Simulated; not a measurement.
# Ca2Al4Ge4, a composed functional: a self-consistent calculation at fixed positions

Program: an electronic-structure code (development build), plane waves with its own PAW datasets. The cell is disordered. It was generated, and needn't be a real material.

## Input

Lengths are in Å, energies in eV and positions fractional. Keys for the starting density, mixing and convergence are left out.

```yaml
crystal:
  lattice:
    - [5.977642, -0.216564, 0.671648]
    - [0.519417, 6.463753, -0.953987]
    - [1.15889, -1.255921, 6.176434]
  atoms:
    - { symbol: Ca, position: [0.139728, 0.855395, 0.937298] }
    - { symbol: Ca, position: [0.948976, 0.501571, 0.363655] }
    - { symbol: Al, position: [0.577707, 0.073123, 0.901773] }
    - { symbol: Al, position: [0.144651, 0.993003, 0.424419] }
    - { symbol: Al, position: [0.78677, 0.566073, 0.863697] }
    - { symbol: Al, position: [0.431036, 0.469409, 0.5612] }
    - { symbol: Ge, position: [0.077115, 0.258654, 0.844129] }
    - { symbol: Ge, position: [0.540074, 0.735828, 0.31661] }
    - { symbol: Ge, position: [0.381738, 0.475852, 0.994289] }
    - { symbol: Ge, position: [0.686887, 0.104625, 0.286689] }
kpoints:
  mp_grid: { grid: [3, 3, 3], shift: [0.0, 0.0, 0.0] }
magnetization:
  spin_polarized: false
scf:
  occupations: { method: tetrahedron }
  lower_state_search: "off"
hamiltonian:
  pseudopotentials: { kind: paw }
  xc: { exchange: r2scan, correlation: pbe }
basis:
  ecutwfc: 500
```

## Result

- Free energy: -23012.3765 eV per cell, -2301.2376 eV per atom (its zero depends on the PAW datasets)
- Valence electrons: 88
- k-points at the start of the run: 14
- Spin: not polarised

Electrons near each atom are the smooth valence density's integral over a sphere (radii in Å: Ca 1.40, Al 1.40, Ge 1.40). The spheres may overlap, only waves up to 11 Å⁻¹ are summed, and the values aren't ionic charges.

| Atom | Electrons |
|---|---|
| Ca 1 | 8.53 |
| Ca 2 | 8.46 |
| Al 3 | 1.78 |
| Al 4 | 1.85 |
| Al 5 | 2.08 |
| Al 6 | 1.99 |
| Ge 7 | 12.96 |
| Ge 8 | 12.95 |
| Ge 9 | 13.13 |
| Ge 10 | 12.87 |

Long-wave Fourier components of the smooth valence density, as its integral over the cell times exp(-iG·r), in electrons:

| h k l | d, Å | Re | Im |
|---|---|---|---|
| 0 1 0 | 6.156 | -7.47 | -3.38 |
| 0 0 1 | 5.755 | 13.1 | -13.3 |
| 1 0 0 | 5.701 | -3.85 | -2.87 |
| 0 1 -1 | 5.181 | -15.9 | -2.74 |
| 1 0 1 | 4.910 | 22.7 | -0.16 |
| 1 1 0 | 4.492 | 3.17 | -3.42 |
| 1 -1 1 | 4.221 | 20.8 | 15.9 |
| 1 -1 0 | 3.930 | 0.88 | 21.5 |
| 0 1 1 | 3.629 | 5.90 | -8.59 |
| 1 1 1 | 3.545 | 17.3 | 7.58 |
| 1 1 -1 | 3.538 | 5.77 | 5.94 |
| 1 0 -1 | 3.526 | -16.4 | -34.2 |
| 0 2 -1 | 3.209 | 15.7 | 17.0 |
| 0 2 0 | 3.078 | -1.48 | -2.41 |

This state isn't known to be the ground state.
